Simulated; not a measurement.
# Si8Li4Ca4, a composed functional: a self-consistent calculation at fixed positions

Program: an electronic-structure code (development build), plane waves with its own PAW datasets. The cell is disordered. It was generated, and needn't be a real material.

## Input

Lengths are in Å, energies in eV and positions fractional. Keys for the starting density, mixing and convergence are left out.

```yaml
crystal:
  lattice:
    - [7.131845, -1.386151, -1.412582]
    - [-0.847585, 7.383477, 0.730009]
    - [0.905442, -0.809899, 6.653106]
  atoms:
    - { symbol: Si, position: [0.587846, 0.588793, 0.305278] }
    - { symbol: Si, position: [0.513033, 0.641203, 0.705672] }
    - { symbol: Si, position: [0.416918, 0.243152, 0.214881] }
    - { symbol: Si, position: [0.11565, 0.046972, 0.030536] }
    - { symbol: Li, position: [0.912494, 0.706135, 0.125067] }
    - { symbol: Li, position: [0.272909, 0.792047, 0.908379] }
    - { symbol: Li, position: [0.793173, 0.340368, 0.242191] }
    - { symbol: Li, position: [0.122974, 0.428334, 0.028072] }
    - { symbol: Si, position: [0.557038, 0.342015, 0.558999] }
    - { symbol: Si, position: [0.782427, 0.37109, 0.854687] }
    - { symbol: Si, position: [0.25448, 0.909346, 0.327407] }
    - { symbol: Si, position: [0.419773, 0.157418, 0.850857] }
    - { symbol: Ca, position: [0.704531, 0.976011, 0.97224] }
    - { symbol: Ca, position: [0.11879, 0.268793, 0.488646] }
    - { symbol: Ca, position: [0.656143, 0.978615, 0.469617] }
    - { symbol: Ca, position: [0.963166, 0.660562, 0.571992] }
kpoints:
  mp_grid: { grid: [3, 3, 3], shift: [0.5, 0.5, 0.0] }
magnetization:
  spin_polarized: false
scf:
  occupations: { method: fermi_dirac }
  lower_state_search: "off"
hamiltonian:
  pseudopotentials: { kind: paw }
  xc:
    exchange: { pbe: { weight: 1.0, kappa: 1.202, mu: 0.1657 } }
    correlation: pbesol
basis:
  ecutwfc: 420
```

## Result

- Free energy: -13088.5819 eV per cell, -818.0364 eV per atom (its zero depends on the PAW datasets)
- Energy extrapolated to zero smearing: -13088.4384 eV per cell
- Valence electrons: 84
- k-points at the start of the run: 14
- Spin: not polarised

Electrons near each atom are the smooth valence density's integral over a sphere (radii in Å: Si 1.40, Li 1.40, Ca 1.40). The spheres may overlap, only waves up to 11 Å⁻¹ are summed, and the values aren't ionic charges.

| Atom | Electrons |
|---|---|
| Si 1 | 3.13 |
| Si 2 | 3.04 |
| Si 3 | 3.40 |
| Si 4 | 3.22 |
| Li 5 | 2.73 |
| Li 6 | 2.68 |
| Li 7 | 2.84 |
| Li 8 | 2.52 |
| Si 9 | 3.44 |
| Si 10 | 3.14 |
| Si 11 | 3.08 |
| Si 12 | 3.25 |
| Ca 13 | 8.52 |
| Ca 14 | 8.40 |
| Ca 15 | 8.50 |
| Ca 16 | 8.45 |

Long-wave Fourier components of the smooth valence density, as its integral over the cell times exp(-iG·r), in electrons:

| h k l | d, Å | Re | Im |
|---|---|---|---|
| 0 1 0 | 7.083 | 6.71 | -2.97 |
| 1 0 0 | 7.020 | 0.43 | 8.91 |
| 0 0 1 | 6.750 | -8.25 | -0.76 |
| 1 -1 0 | 6.024 | -2.52 | 1.85 |
| 0 1 -1 | 5.017 | 9.46 | 3.04 |
| 1 0 -1 | 4.993 | -2.05 | 0.95 |
| 0 1 1 | 4.765 | 2.73 | -1.15 |
| 1 0 1 | 4.747 | -4.30 | 0.68 |
| 1 -1 1 | 4.495 | -2.51 | -2.28 |
| 1 -1 -1 | 4.494 | -2.25 | 3.05 |
| 1 1 0 | 4.348 | -14.1 | 6.50 |
| 1 1 -1 | 3.765 | 10.1 | 1.34 |
| 1 -2 0 | 3.659 | -8.53 | 16.2 |
| 2 -1 0 | 3.633 | -5.54 | -11.3 |

This state isn't known to be the ground state.
